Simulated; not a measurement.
# Ga15N16, r2SCAN: a self-consistent calculation at fixed positions

Program: an electronic-structure code (development build), plane waves with its own PAW datasets. The cell is a slab in vacuum. It was generated, and needn't be a real material. It carries a charge of -1 e.

## Input

Lengths are in Å, energies in eV and positions fractional. Keys for the starting density, mixing and convergence are left out.

```yaml
crystal:
  lattice:
    - [13.02662635, 0.0, 0.0]
    - [-6.51331317, 11.28138934, 0.0]
    - [0.0, 0.0, 12.0]
  atoms:
    - { symbol: Ga, position: [0.0, 0.25, 0.5] }
    - { symbol: Ga, position: [0.0, 0.5, 0.5] }
    - { symbol: Ga, position: [0.0, 0.75, 0.5] }
    - { symbol: Ga, position: [0.25, 0.0, 0.5] }
    - { symbol: Ga, position: [0.25, 0.25, 0.5] }
    - { symbol: Ga, position: [0.25, 0.5, 0.5] }
    - { symbol: Ga, position: [0.25, 0.75, 0.5] }
    - { symbol: Ga, position: [0.5, 0.0, 0.5] }
    - { symbol: Ga, position: [0.5, 0.25, 0.5] }
    - { symbol: Ga, position: [0.5, 0.5, 0.5] }
    - { symbol: Ga, position: [0.5, 0.75, 0.5] }
    - { symbol: Ga, position: [0.75, 0.0, 0.5] }
    - { symbol: Ga, position: [0.75, 0.25, 0.5] }
    - { symbol: Ga, position: [0.75, 0.5, 0.5] }
    - { symbol: Ga, position: [0.75, 0.75, 0.5] }
    - { symbol: "N", position: [0.083333333, 0.166666667, 0.5], spin: 0.6667 }
    - { symbol: "N", position: [0.083333333, 0.416666667, 0.5] }
    - { symbol: "N", position: [0.083333333, 0.666666667, 0.5] }
    - { symbol: "N", position: [0.083333333, 0.916666667, 0.5], spin: 0.6667 }
    - { symbol: "N", position: [0.333333333, 0.166666667, 0.5] }
    - { symbol: "N", position: [0.333333333, 0.416666667, 0.5] }
    - { symbol: "N", position: [0.333333333, 0.666666667, 0.5] }
    - { symbol: "N", position: [0.333333333, 0.916666667, 0.5] }
    - { symbol: "N", position: [0.583333333, 0.166666667, 0.5] }
    - { symbol: "N", position: [0.583333333, 0.416666667, 0.5] }
    - { symbol: "N", position: [0.583333333, 0.666666667, 0.5] }
    - { symbol: "N", position: [0.583333333, 0.916666667, 0.5] }
    - { symbol: "N", position: [0.833333333, 0.166666667, 0.5] }
    - { symbol: "N", position: [0.833333333, 0.416666667, 0.5] }
    - { symbol: "N", position: [0.833333333, 0.666666667, 0.5] }
    - { symbol: "N", position: [0.833333333, 0.916666667, 0.5], spin: 0.6667 }
kpoints:
  mp_grid: { grid: [2, 2, 1], shift: [0.0, 0.0, 0.0] }
magnetization:
  spin_polarized: true
scf:
  occupations: { method: fermi_dirac }
hamiltonian:
  pseudopotentials: { kind: paw }
  xc: r2scan
basis:
  ecutwfc: 500
total_charge: -1
```

## Result

- Free energy: -63009.5632 eV per cell, -2032.5666 eV per atom (its zero depends on the PAW datasets)
- Energy extrapolated to zero smearing: -63009.5325 eV per cell
- Valence electrons: 276
- k-points at the start of the run: 2
- Spin: collinear

Electrons near each atom are the smooth valence density's integral over a sphere (radii in Å: Ga 1.40, N 1.02). The spheres may overlap, only waves up to 11 Å⁻¹ are summed, and the values aren't ionic charges. The spin moments are the program's own, from other spheres that don't overlap.

| Atom | Electrons | Spin moment, μB |
|---|---|---|
| Ga 1 | 12.74 | 0.01 |
| Ga 2 | 12.75 | 0.00 |
| Ga 3 | 12.74 | 0.01 |
| Ga 4 | 12.74 | 0.01 |
| Ga 5 | 12.74 | 0.01 |
| Ga 6 | 12.75 | 0.00 |
| Ga 7 | 12.75 | 0.00 |
| Ga 8 | 12.75 | 0.00 |
| Ga 9 | 12.76 | 0.00 |
| Ga 10 | 12.75 | 0.00 |
| Ga 11 | 12.75 | 0.00 |
| Ga 12 | 12.74 | 0.01 |
| Ga 13 | 12.76 | 0.00 |
| Ga 14 | 12.76 | 0.00 |
| Ga 15 | 12.74 | 0.01 |
| N 16 | 4.68 | 0.46 |
| N 17 | 4.97 | 0.03 |
| N 18 | 4.97 | 0.03 |
| N 19 | 4.68 | 0.46 |
| N 20 | 4.98 | -0.01 |
| N 21 | 4.97 | 0.03 |
| N 22 | 4.98 | 0.01 |
| N 23 | 4.97 | 0.03 |
| N 24 | 4.98 | 0.00 |
| N 25 | 4.98 | 0.00 |
| N 26 | 4.97 | 0.03 |
| N 27 | 4.97 | 0.03 |
| N 28 | 4.98 | -0.01 |
| N 29 | 4.98 | 0.00 |
| N 30 | 4.98 | -0.01 |
| N 31 | 4.68 | 0.46 |

Long-wave Fourier components of the smooth valence density, as the integral over the cell of the density times exp(-iG·r), in electrons:

| h k l | d, Å | Re | Im |
|---|---|---|---|
| 0 0 1 | 12.000 | -268 | 0.00 |
| 0 1 0 | 11.281 | -12.2 | 0.00 |
| 1 0 0 | 11.281 | -12.2 | 0.00 |
| 1 -1 0 | 11.281 | -12.2 | 0.00 |
| 0 1 1 | 8.220 | 12.0 | 0.01 |
| 0 1 -1 | 8.220 | 12.0 | 0.01 |
| 1 0 1 | 8.220 | 12.0 | -0.01 |
| 1 0 -1 | 8.220 | 12.0 | -0.01 |
| 1 -1 1 | 8.220 | 12.0 | 0.01 |
| 1 -1 -1 | 8.220 | 12.0 | 0.01 |
| 2 -1 0 | 6.513 | -11.5 | 0.00 |
| 1 1 0 | 6.513 | -11.5 | 0.00 |
| 1 -2 0 | 6.513 | -11.5 | 0.00 |
| 0 0 2 | 6.000 | 248 | 0.00 |

This state isn't known to be the ground state.
